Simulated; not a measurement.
# SeO4Zn, r2SCAN: a self-consistent calculation at fixed positions

Program: an electronic-structure code (development build), plane waves with its own PAW datasets. The cell is a crystal's, with a point defect. It was generated, and needn't be a real material. It carries a charge of -1 e.

## Input

Lengths are in Å, energies in eV and positions fractional. Keys for the starting density, mixing and convergence are left out.

```yaml
crystal:
  lattice:
    - [-0.032853, 3.738369, 3.761695]
    - [3.634672, 0.036834, 3.692007]
    - [3.622488, 3.656497, 0.049019]
  atoms:
    - { symbol: Se, position: [0.99759, 0.992918, 0.002596] }
    - { symbol: O, position: [0.881717, 0.860023, 0.88668] }
    - { symbol: O, position: [0.898366, 0.877657, 0.346736] }
    - { symbol: O, position: [0.378152, 0.876379, 0.884047] }
    - { symbol: O, position: [0.882971, 0.3542, 0.87076] }
    - { symbol: Zn, position: [0.759486, 0.742083, 0.753737] }
kpoints:
  mp_grid: { grid: [4, 4, 4], shift: [0.0, 0.5, 0.5] }
magnetization:
  spin_polarized: false
scf:
  occupations: { method: methfessel_paxton, width: 0.2804 }
  lower_state_search: "off"
hamiltonian:
  pseudopotentials: { kind: paw }
  xc: r2scan
total_charge: -1
basis:
  ecutwfc: 500
```

## Result

- Free energy: -11060.4146 eV per cell, -1843.4024 eV per atom (its zero depends on the PAW datasets)
- Energy extrapolated to zero smearing: -11060.4137 eV per cell
- Valence electrons: 53
- k-points at the start of the run: 32
- Spin: not polarised

Electrons near each atom are the smooth valence density's integral over a sphere (radii in Å: Se 1.40, O 0.95, Zn 1.40). The spheres may overlap, only waves up to 11 Å⁻¹ are summed, and the values aren't ionic charges.

| Atom | Electrons |
|---|---|
| Se 1 | 20.46 |
| O 2 | 6.24 |
| O 3 | 6.38 |
| O 4 | 6.07 |
| O 5 | 6.26 |
| Zn 6 | 15.10 |

Long-wave Fourier components of the smooth valence density, as the integral over the cell of the density times exp(-iG·r), in electrons:

| h k l | d, Å | Re | Im |
|---|---|---|---|
| 1 0 0 | 4.314 | 21.3 | 16.4 |
| 1 1 1 | 4.263 | 19.8 | -16.3 |
| 0 1 0 | 4.208 | 19.6 | 17.4 |
| 0 0 1 | 4.189 | 21.1 | 15.9 |
| 1 1 0 | 3.701 | 3.33 | 0.69 |
| 1 0 1 | 3.677 | 3.02 | 0.72 |
| 0 1 1 | 3.645 | 4.32 | 0.27 |
| 2 1 1 | 2.651 | 17.5 | 0.24 |
| 1 -1 0 | 2.605 | 17.3 | -1.44 |
| 1 0 -1 | 2.604 | 17.5 | 0.99 |
| 1 2 1 | 2.590 | 17.3 | -0.69 |
| 1 1 2 | 2.573 | 17.1 | -0.59 |
| 0 1 -1 | 2.568 | 17.1 | 2.38 |
| 2 1 0 | 2.253 | 4.11 | -0.45 |

This state isn't known to be the ground state.
